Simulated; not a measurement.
# Sr2S4, HSE06: a self-consistent calculation at fixed positions

Program: an electronic-structure code (development build), plane waves with its own PAW datasets. The cell is a known structure type with other elements put in, then strained and with its atoms displaced. It was generated, and needn't be a real material.

## Input

Lengths are in Å, energies in eV and positions fractional. Keys for the starting density, mixing and convergence are left out.

```yaml
crystal:
  lattice:
    - [3.772203, 3.321683, -0.002]
    - [3.772498, -3.322021, 0.04521]
    - [-0.060582, 0.075805, -10.616452]
  atoms:
    - { symbol: Sr, position: [0.992286, 0.006741, 0.500534] }
    - { symbol: Sr, position: [0.496376, 0.503375, 0.998199] }
    - { symbol: S, position: [0.204008, 0.791949, 0.8742] }
    - { symbol: S, position: [0.296889, 0.694898, 0.369605] }
    - { symbol: S, position: [0.806049, 0.202859, 0.128159] }
    - { symbol: S, position: [0.69468, 0.306618, 0.628512] }
kpoints:
  mp_grid: { grid: [3, 3, 1], shift: [0, 0, 0] }
magnetization:
  spin_polarized: false
scf:
  occupations: { method: fermi_dirac }
hamiltonian:
  pseudopotentials: { kind: paw }
  xc: hse06
basis:
  ecutwfc: 420
```

## Result

The hybrid ran on the mesh above. Its free energy and density were then corrected to a 4×4×2 mesh, by adding the change that a PBE run showed between the two meshes.

- Free energy: -10700.9720 eV per cell, -1783.4953 eV per atom (its zero depends on the PAW datasets)
- Valence electrons: 44
- k-points at the start of the run: 5
- Spin: not polarised

Electrons near each atom are the smooth valence density's integral over a sphere (radii in Å: Sr 1.40, S 1.32). The spheres may overlap, only waves up to 11 Å⁻¹ are summed, and the values aren't ionic charges.

| Atom | Electrons |
|---|---|
| Sr 1 | 8.21 |
| Sr 2 | 8.23 |
| S 3 | 5.15 |
| S 4 | 5.08 |
| S 5 | 5.07 |
| S 6 | 5.13 |

Long-wave Fourier components of the smooth valence density, as the integral over the cell of the density times exp(-iG·r), in electrons:

| h k l | d, Å | Re | Im |
|---|---|---|---|
| 0 0 1 | 10.615 | 0.12 | 0.02 |
| 0 0 2 | 5.308 | 13.7 | 0.11 |
| 1 0 0 | 4.986 | -0.02 | 0.02 |
| 0 1 0 | 4.986 | -0.64 | -0.09 |
| 0 1 -1 | 4.545 | -9.46 | 0.71 |
| 1 0 1 | 4.518 | -9.48 | -0.97 |
| 1 0 -1 | 4.507 | -9.28 | -0.17 |
| 0 1 1 | 4.481 | -9.43 | 0.34 |
| 1 1 0 | 3.772 | 25.8 | 0.09 |
| 0 1 -2 | 3.667 | 13.7 | 0.15 |
| 1 0 2 | 3.640 | 13.5 | -0.08 |
| 1 0 -2 | 3.628 | -13.3 | 0.31 |
| 0 1 2 | 3.601 | -13.2 | -0.33 |
| 1 1 -1 | 3.567 | 0.12 | -0.25 |

This state isn't known to be the ground state.
